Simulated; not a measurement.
# Ca4HgP2, r2SCAN: a self-consistent calculation at fixed positions

Program: an electronic-structure code (development build), plane waves with its own PAW datasets. The cell is a known structure type with other elements put in, then strained and with its atoms displaced. It was generated, and needn't be a real material.

## Input

Lengths are in Å, energies in eV and positions fractional. Keys for the starting density, mixing and convergence are left out.

```yaml
crystal:
  lattice:
    - [5.264486, -0.062647, -0.003651]
    - [-2.686497, 4.577566, 0.001927]
    - [0.029985, -3.030627, 8.990716]
  atoms:
    - { symbol: Ca, position: [0.233205, 0.447936, 0.632259] }
    - { symbol: Ca, position: [0.790437, 0.563805, 0.379909] }
    - { symbol: Hg, position: [0.003748, 0.017156, 0.98634] }
    - { symbol: P, position: [0.088879, 0.17441, 0.276561] }
    - { symbol: P, position: [0.846897, 0.794237, 0.72331] }
    - { symbol: Ca, position: [0.403874, 0.778643, 0.205945] }
    - { symbol: Ca, position: [0.587462, 0.197678, 0.792579] }
kpoints:
  mp_grid: { grid: [4, 4, 2], shift: [0.5, 0.5, 0.0] }
magnetization:
  spin_polarized: false
scf:
  occupations: { method: fermi_dirac }
  lower_state_search: "off"
hamiltonian:
  pseudopotentials: { kind: paw }
  xc: r2scan
basis:
  ecutwfc: 500
```

## Result

- Free energy: -22636.3771 eV per cell, -3233.7682 eV per atom (its zero depends on the PAW datasets)
- Energy extrapolated to zero smearing: -22636.3013 eV per cell
- Valence electrons: 70
- k-points at the start of the run: 16
- Spin: not polarised

Electrons near each atom are the smooth valence density's integral over a sphere (radii in Å: Ca 1.40, Hg 1.40, P 1.39). The spheres may overlap, only waves up to 11 Å⁻¹ are summed, and the values aren't ionic charges.

| Atom | Electrons |
|---|---|
| Ca 1 | 8.41 |
| Ca 2 | 8.35 |
| Hg 3 | 18.66 |
| P 4 | 4.39 |
| P 5 | 4.56 |
| Ca 6 | 8.35 |
| Ca 7 | 8.37 |

Long-wave Fourier components of the smooth valence density, as its integral over the cell times exp(-iG·r), in electrons:

| h k l | d, Å | Re | Im |
|---|---|---|---|
| 0 0 1 | 8.991 | 9.40 | 2.13 |
| 1 -1 0 | 4.538 | 13.9 | 2.42 |
| 0 0 2 | 4.495 | -2.76 | 2.62 |
| 0 1 -1 | 4.482 | 14.5 | -3.40 |
| 1 0 0 | 4.446 | 10.9 | 0.03 |
| 1 -1 1 | 4.354 | 11.9 | 3.48 |
| 0 1 0 | 4.307 | 8.27 | -0.73 |
| 1 0 -1 | 4.277 | 11.7 | -0.46 |
| 1 -1 -1 | 3.804 | 8.00 | 0.23 |
| 0 1 -2 | 3.769 | 6.03 | -4.89 |
| 1 0 1 | 3.746 | 8.02 | -1.24 |
| 1 -1 2 | 3.499 | 32.8 | 1.12 |
| 0 1 1 | 3.476 | 32.6 | -0.72 |
| 1 0 -2 | 3.461 | 33.7 | -3.44 |

This state isn't known to be the ground state.
